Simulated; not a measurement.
# Mn2Rh2, a composed functional: a self-consistent calculation at fixed positions

Program: an electronic-structure code (development build), plane waves with its own PAW datasets. The cell is a known structure type with other elements put in, at an estimated volume. It was generated, and needn't be a real material.

## Input

Lengths are in Å, energies in eV and positions fractional. Keys for the starting density, mixing and convergence are left out.

```yaml
crystal:
  lattice:
    - [3.778687, 0.0, 0.0]
    - [0.0, 3.778687, 0.0]
    - [0.0, 0.0, 3.570884]
  atoms:
    - { symbol: Mn, position: [0.0, 0.5, 0.5] }
    - { symbol: Mn, position: [0.5, 0.0, 0.5] }
    - { symbol: Rh, position: [0.0, 0.0, 0.0] }
    - { symbol: Rh, position: [0.5, 0.5, 0.0] }
kpoints:
  mp_grid: { grid: [5, 5, 5], shift: [0.0, 0.0, 0.5] }
magnetization:
  spin_polarized: false
scf:
  occupations: { method: fermi_dirac }
  lower_state_search: "off"
hamiltonian:
  pseudopotentials: { kind: paw }
  xc: { exchange: { rpw86: 0.27, slater: 0.73 }, correlation: lda }
basis:
  ecutwfc: 420
```

## Result

- Free energy: -20415.8470 eV per cell, -5103.9617 eV per atom (its zero depends on the PAW datasets)
- Energy extrapolated to zero smearing: -20415.7331 eV per cell
- Valence electrons: 64
- k-points at the start of the run: 18
- Spin: not polarised

Electrons near each atom are the smooth valence density's integral over a sphere (radii in Å: Mn 1.40, Rh 1.40). The spheres may overlap, only waves up to 11 Å⁻¹ are summed, and the values aren't ionic charges.

| Atom | Electrons |
|---|---|
| Mn 1 | 14.85 |
| Mn 2 | 14.85 |
| Rh 3 | 16.53 |
| Rh 4 | 16.53 |

Long-wave Fourier components of the smooth valence density, as the integral over the cell of the density times exp(-iG·r), in electrons:

| h k l | d, Å | Re | Im |
|---|---|---|---|
| 0 0 1 | 3.571 | 1.32 | 0.00 |
| 1 1 0 | 2.672 | -0.05 | 0.00 |
| 1 -1 0 | 2.672 | -0.05 | 0.00 |
| 1 1 1 | 2.139 | 30.5 | 0.00 |
| 1 1 -1 | 2.139 | 30.5 | 0.00 |
| 1 -1 1 | 2.139 | 30.5 | 0.00 |
| 1 -1 -1 | 2.139 | 30.5 | 0.00 |
| 0 2 0 | 1.889 | 26.1 | 0.00 |
| 2 0 0 | 1.889 | 26.1 | 0.00 |
| 0 0 2 | 1.785 | 24.0 | 0.00 |
| 0 2 1 | 1.670 | -2.44 | 0.00 |
| 0 2 -1 | 1.670 | -2.44 | 0.00 |
| 2 0 1 | 1.670 | -2.44 | 0.00 |
| 2 0 -1 | 1.670 | -2.44 | 0.00 |

This state isn't known to be the ground state. Spin polarisation was switched off, and a magnetic state may lie much lower.
